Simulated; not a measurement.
# SeAg, PBE: a self-consistent calculation at fixed positions

Program: an electronic-structure code (development build), plane waves with its own PAW datasets. The system is an isolated atom, molecule or cluster in a periodic box.

## Input

Lengths are in Å, energies in eV and positions fractional. Keys for the starting density, mixing and convergence are left out.

```yaml
crystal:
  lattice:
    - [7.34422, 0.0, 0.0]
    - [0.0, 8.862987, 0.0]
    - [0.0, 0.0, 10.490786]
  atoms:
    - { symbol: Se, position: [0.095099, 0.919039, 0.969971] }
    - { symbol: Ag, position: [0.242138, 0.957425, 0.15715] }
kpoints:
  mp_grid: { grid: [1, 1, 1], shift: [0.0, 0.0, 0.0] }
magnetization:
  spin_polarized: false
scf:
  occupations: { method: fermi_dirac }
  lower_state_search: "off"
hamiltonian:
  pseudopotentials: { kind: paw }
  xc: pbe
basis:
  ecutwfc: 420
```

## Result

- Free energy: -13056.6805 eV per cell, -6528.3402 eV per atom (its zero depends on the PAW datasets)
- Energy extrapolated to zero smearing: -13056.5680 eV per cell
- Valence electrons: 35
- k-points at the start of the run: 1
- Spin: not polarised

Electrons near each atom are the smooth valence density's integral over a sphere (radii in Å: Se 1.40, Ag 1.40). The spheres may overlap, only waves up to 11 Å⁻¹ are summed, and the values aren't ionic charges.

| Atom | Electrons |
|---|---|
| Se 1 | 14.85 |
| Ag 2 | 18.00 |

Long-wave Fourier components of the smooth valence density, as its integral over the cell times exp(-iG·r), in electrons:

| h k l | d, Å | Re | Im |
|---|---|---|---|
| 0 0 1 | 10.491 | 25.4 | -12.2 |
| 0 1 0 | 8.863 | 30.5 | 12.2 |
| 1 0 0 | 7.344 | 13.3 | -25.8 |
| 0 1 1 | 6.770 | 24.4 | -1.82 |
| 0 1 -1 | 6.770 | 19.4 | 21.0 |
| 1 0 1 | 6.016 | -0.30 | -15.9 |
| 1 0 -1 | 6.016 | 24.6 | -18.7 |
| 1 1 0 | 5.655 | 19.4 | -17.0 |
| 1 -1 0 | 5.655 | 2.81 | -28.9 |
| 0 0 2 | 5.245 | 6.68 | -10.0 |
| 1 1 1 | 4.978 | 3.76 | -11.4 |
| 1 1 -1 | 4.978 | 28.6 | -7.96 |
| 1 -1 1 | 4.978 | -6.68 | -16.8 |
| 1 -1 -1 | 4.978 | 14.9 | -24.7 |

This state isn't known to be the ground state.
